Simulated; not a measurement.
# InPd2La, PBE: a self-consistent calculation at fixed positions

Program: an electronic-structure code (development build), plane waves with its own PAW datasets. The cell is a known structure type with other elements put in, then strained and with its atoms displaced. It was generated, and needn't be a real material.

## Input

Lengths are in Å, energies in eV and positions fractional. Keys for the starting density, mixing and convergence are left out.

```yaml
crystal:
  lattice:
    - [-0.071506, 3.474821, 3.649865]
    - [3.377453, 0.004011, 3.574348]
    - [3.294323, 3.316174, 0.087141]
  atoms:
    - { symbol: In, position: [0.519913, 0.478721, 0.475987] }
    - { symbol: Pd, position: [0.250695, 0.270187, 0.214776] }
    - { symbol: Pd, position: [0.717258, 0.749376, 0.761586] }
    - { symbol: La, position: [0.009531, 0.035025, 0.990202] }
kpoints:
  mp_grid: { grid: [5, 5, 5], shift: [0.0, 0.0, 0.5] }
magnetization:
  spin_polarized: false
scf:
  occupations: { method: fermi_dirac }
  lower_state_search: "off"
hamiltonian:
  pseudopotentials: { kind: paw }
  xc: pbe
basis:
  ecutwfc: 420
```

## Result

- Free energy: -25796.1003 eV per cell, -6449.0251 eV per atom (its zero depends on the PAW datasets)
- Energy extrapolated to zero smearing: -25796.0573 eV per cell
- Valence electrons: 60
- k-points at the start of the run: 63
- Spin: not polarised

Electrons near each atom are the smooth valence density's integral over a sphere (radii in Å: In 1.40, Pd 1.40, La 1.40). The spheres may overlap, only waves up to 11 Å⁻¹ are summed, and the values aren't ionic charges.

| Atom | Electrons |
|---|---|
| In 1 | 11.55 |
| Pd 2 | 17.32 |
| Pd 3 | 17.33 |
| La 4 | 8.39 |

Long-wave Fourier components of the smooth valence density, as the integral over the cell of the density times exp(-iG·r), in electrons:

| h k l | d, Å | Re | Im |
|---|---|---|---|
| 1 0 0 | 4.092 | -6.19 | 0.51 |
| 0 1 0 | 3.978 | -5.22 | -2.43 |
| 1 1 1 | 3.974 | -2.71 | -2.69 |
| 0 0 1 | 3.845 | 0.76 | -0.72 |
| 1 1 0 | 3.566 | -12.3 | -2.40 |
| 1 0 1 | 3.388 | -11.9 | -4.22 |
| 0 1 1 | 3.369 | -12.6 | 1.26 |
| 2 1 1 | 2.516 | 28.2 | 3.64 |
| 1 2 1 | 2.455 | 27.5 | 1.67 |
| 1 -1 0 | 2.446 | 27.5 | 1.95 |
| 1 0 -1 | 2.443 | 27.0 | -1.48 |
| 0 1 -1 | 2.401 | 26.6 | -3.28 |
| 1 1 2 | 2.336 | 25.6 | 4.78 |
| 2 1 0 | 2.164 | 0.97 | 0.63 |

This state isn't known to be the ground state.
